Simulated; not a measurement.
# Ga2Na2As4K4, PBE: a self-consistent calculation at fixed positions

Program: an electronic-structure code (development build), plane waves with its own PAW datasets. The cell matches entry 8104487 of the Crystallography Open Database, at 1.044 times its volume per atom.

## Input

Lengths are in Å, energies in eV and positions fractional. Keys for the starting density, mixing and convergence are left out.

```yaml
crystal:
  lattice:
    - [0.0, 0.0, 6.669456]
    - [6.831282, 0.0, 0.0]
    - [3.415641, 7.512421, -3.334728]
  atoms:
    - { symbol: Ga, position: [0.75, 0.5, 1.0] }
    - { symbol: Ga, position: [0.25, 0.5, 0.0] }
    - { symbol: Na, position: [0.25, 0.0, 0.0] }
    - { symbol: Na, position: [0.75, 0.0, 0.0] }
    - { symbol: As, position: [0.59463, 0.60684, 0.18926] }
    - { symbol: As, position: [0.40537, 0.39316, 0.81074] }
    - { symbol: As, position: [0.90537, 0.7961, 0.81074] }
    - { symbol: As, position: [0.09463, 0.2039, 0.18926] }
    - { symbol: K, position: [0.82584, 0.41583, 0.65168] }
    - { symbol: K, position: [0.17416, 0.58417, 0.34832] }
    - { symbol: K, position: [0.67416, 0.06751, 0.34832] }
    - { symbol: K, position: [0.32584, 0.93249, 0.65168] }
kpoints:
  mp_grid: { grid: [3, 3, 3], shift: [0.0, 0.0, 0.5] }
magnetization:
  spin_polarized: false
scf:
  occupations: { method: fermi_dirac }
  lower_state_search: "off"
hamiltonian:
  pseudopotentials: { kind: paw }
  xc: pbe
basis:
  ecutwfc: 420
```

## Result

- Free energy: -36120.6382 eV per cell, -3010.0532 eV per atom (its zero depends on the PAW datasets)
- Energy extrapolated to zero smearing: -36120.6369 eV per cell
- Valence electrons: 140
- k-points at the start of the run: 8
- Spin: not polarised

Electrons near each atom are the smooth valence density's integral over a sphere (radii in Å: Ga 1.40, Na 1.40, As 1.40, K 1.40). The spheres may overlap, only waves up to 11 Å⁻¹ are summed, and the values aren't ionic charges.

| Atom | Electrons |
|---|---|
| Ga 1 | 11.97 |
| Ga 2 | 11.97 |
| Na 3 | 8.32 |
| Na 4 | 8.32 |
| As 5 | 14.06 |
| As 6 | 14.06 |
| As 7 | 14.06 |
| As 8 | 14.06 |
| K 9 | 7.84 |
| K 10 | 7.84 |
| K 11 | 7.84 |
| K 12 | 7.84 |

Long-wave Fourier components of the smooth valence density, as its integral over the cell times exp(-iG·r), in electrons:

| h k l | d, Å | Re | Im |
|---|---|---|---|
| 0 0 1 | 7.512 | 43.6 | 0.00 |
| 0 1 0 | 6.219 | -20.0 | 0.00 |
| 0 1 1 | 6.219 | -20.0 | 0.00 |
| 0 1 2 | 4.039 | -3.90 | 0.00 |
| 0 1 -1 | 4.039 | -3.90 | 0.00 |
| 1 1 1 | 4.028 | -22.1 | 0.00 |
| 1 1 -1 | 4.028 | 22.1 | 0.00 |
| 1 -1 0 | 4.028 | 22.1 | 0.00 |
| 1 -1 -2 | 4.028 | -22.1 | 0.00 |
| 0 0 2 | 3.756 | -6.75 | 0.00 |
| 0 2 1 | 3.416 | -24.9 | 0.00 |
| 2 0 -1 | 3.335 | 32.6 | 0.00 |
| 0 2 0 | 3.109 | 31.3 | 0.00 |
| 0 2 2 | 3.109 | 31.3 | 0.00 |

This state isn't known to be the ground state.
